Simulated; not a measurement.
# Mg6Ir2, PBE0: a self-consistent calculation at fixed positions

Program: an electronic-structure code (development build), plane waves with its own PAW datasets. The cell is strained, with displaced atoms. It was generated, and needn't be a real material.

## Input

Lengths are in Å, energies in eV and positions fractional. Keys for the starting density, mixing and convergence are left out.

```yaml
crystal:
  lattice:
    - [4.583018, 0.01024, -0.01889]
    - [-2.282641, 3.951412, 0.018154]
    - [-0.034172, 0.018192, 8.253443]
  atoms:
    - { symbol: Mg, position: [0.362764, 0.731281, 0.552109] }
    - { symbol: Mg, position: [0.666536, 0.380207, 0.084052] }
    - { symbol: Mg, position: [0.280572, 0.634936, 0.927247] }
    - { symbol: Mg, position: [0.741097, 0.316346, 0.403943] }
    - { symbol: Mg, position: [0.032533, 0.947985, 0.248601] }
    - { symbol: Mg, position: [0.921769, 0.946271, 0.778713] }
    - { symbol: Ir, position: [0.272419, 0.602989, 0.220989] }
    - { symbol: Ir, position: [0.68725, 0.28999, 0.717147] }
kpoints:
  mp_grid: { grid: [3, 3, 1], shift: [0, 0, 0] }
magnetization:
  spin_polarized: false
scf:
  occupations: { method: fermi_dirac }
hamiltonian:
  pseudopotentials: { kind: paw }
  xc: pbe0
basis:
  ecutwfc: 420
```

## Result

The hybrid ran on the mesh above. Its free energy and density were then corrected to a 5×5×2 mesh, by adding the change that a PBE run showed between the two meshes.

- Free energy: -35414.5014 eV per cell, -4426.8127 eV per atom (its zero depends on the PAW datasets)
- Valence electrons: 94
- k-points at the start of the run: 5
- Spin: not polarised

Electrons near each atom are the smooth valence density's integral over a sphere (radii in Å: Mg 1.40, Ir 1.40). The spheres may overlap, only waves up to 11 Å⁻¹ are summed, and the values aren't ionic charges.

| Atom | Electrons |
|---|---|
| Mg 1 | 9.06 |
| Mg 2 | 9.13 |
| Mg 3 | 9.17 |
| Mg 4 | 9.22 |
| Mg 5 | 9.36 |
| Mg 6 | 9.25 |
| Ir 7 | 16.19 |
| Ir 8 | 16.03 |

Long-wave Fourier components of the smooth valence density, as its integral over the cell times exp(-iG·r), in electrons:

| h k l | d, Å | Re | Im |
|---|---|---|---|
| 0 0 1 | 8.253 | 1.30 | -3.11 |
| 0 0 2 | 4.127 | -21.3 | -5.16 |
| 1 0 0 | 3.974 | -2.78 | 2.29 |
| 1 -1 0 | 3.958 | -20.6 | 1.44 |
| 0 1 0 | 3.957 | -13.3 | 1.72 |
| 1 0 -1 | 3.587 | 16.6 | -1.75 |
| 1 -1 -1 | 3.582 | 5.54 | 1.75 |
| 0 1 1 | 3.574 | 0.62 | 11.6 |
| 1 0 1 | 3.573 | -11.9 | -9.27 |
| 0 1 -1 | 3.562 | -12.1 | -5.01 |
| 1 -1 1 | 3.556 | 8.70 | -1.69 |
| 1 -1 -2 | 2.870 | -6.47 | 0.84 |
| 1 0 -2 | 2.869 | -14.2 | -12.1 |
| 0 1 2 | 2.862 | -11.0 | 7.15 |

This state isn't known to be the ground state.
